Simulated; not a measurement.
# Mo2P2Tm, a composed functional: a self-consistent calculation at fixed positions

Program: an electronic-structure code (development build), plane waves with its own PAW datasets. The cell is a known structure type with other elements put in, at an estimated volume. It was generated, and needn't be a real material.

## Input

Lengths are in Å, energies in eV and positions fractional. Keys for the starting density, mixing and convergence are left out.

```yaml
crystal:
  lattice:
    - [0.0, 4.023152, 0.0]
    - [4.023152, 0.0, 0.0]
    - [2.011576, 2.011576, -4.898711]
  atoms:
    - { symbol: Mo, position: [0.75, 0.25, 0.5] }
    - { symbol: Mo, position: [0.25, 0.75, 0.5] }
    - { symbol: P, position: [0.375, 0.375, 0.25] }
    - { symbol: P, position: [0.625, 0.625, 0.75] }
    - { symbol: Tm, position: [0.0, 0.0, 0.0] }
kpoints:
  mp_grid: { grid: [5, 5, 4], shift: [0.0, 0.0, 0.5] }
magnetization:
  spin_polarized: false
scf:
  occupations: { method: fermi_dirac }
  lower_state_search: "off"
hamiltonian:
  pseudopotentials: { kind: paw }
  xc: { exchange: rpw86, correlation: none }
basis:
  ecutwfc: 420
```

## Result

- Free energy: -24247.9954 eV per cell, -4849.5991 eV per atom (its zero depends on the PAW datasets)
- Energy extrapolated to zero smearing: -24247.7995 eV per cell
- Valence electrons: 61
- k-points at the start of the run: 30
- Spin: not polarised

Electrons near each atom are the smooth valence density's integral over a sphere (radii in Å: Mo 1.40, P 1.39, Tm 1.40). The spheres may overlap, only waves up to 11 Å⁻¹ are summed, and the values aren't ionic charges.

| Atom | Electrons |
|---|---|
| Mo 1 | 13.22 |
| Mo 2 | 13.22 |
| P 3 | 5.43 |
| P 4 | 5.43 |
| Tm 5 | 20.98 |

Long-wave Fourier components of the smooth valence density, as its integral over the cell times exp(-iG·r), in electrons:

| h k l | d, Å | Re | Im |
|---|---|---|---|
| 0 0 1 | 4.899 | -2.70 | 0.00 |
| 0 1 0 | 3.722 | 13.9 | 0.00 |
| 0 1 1 | 3.722 | 13.9 | 0.00 |
| 1 0 0 | 3.722 | 13.9 | 0.00 |
| 1 0 1 | 3.722 | 13.9 | 0.00 |
| 1 1 1 | 2.845 | 3.87 | 0.00 |
| 1 -1 0 | 2.845 | 3.87 | 0.00 |
| 0 1 2 | 2.536 | 15.9 | 0.00 |
| 0 1 -1 | 2.536 | 15.9 | 0.00 |
| 1 0 2 | 2.536 | 15.9 | 0.00 |
| 1 0 -1 | 2.536 | 15.9 | 0.00 |
| 1 1 0 | 2.460 | 26.0 | 0.00 |
| 1 1 2 | 2.460 | 26.0 | 0.00 |
| 1 -1 1 | 2.460 | 26.0 | 0.00 |

This state isn't known to be the ground state.
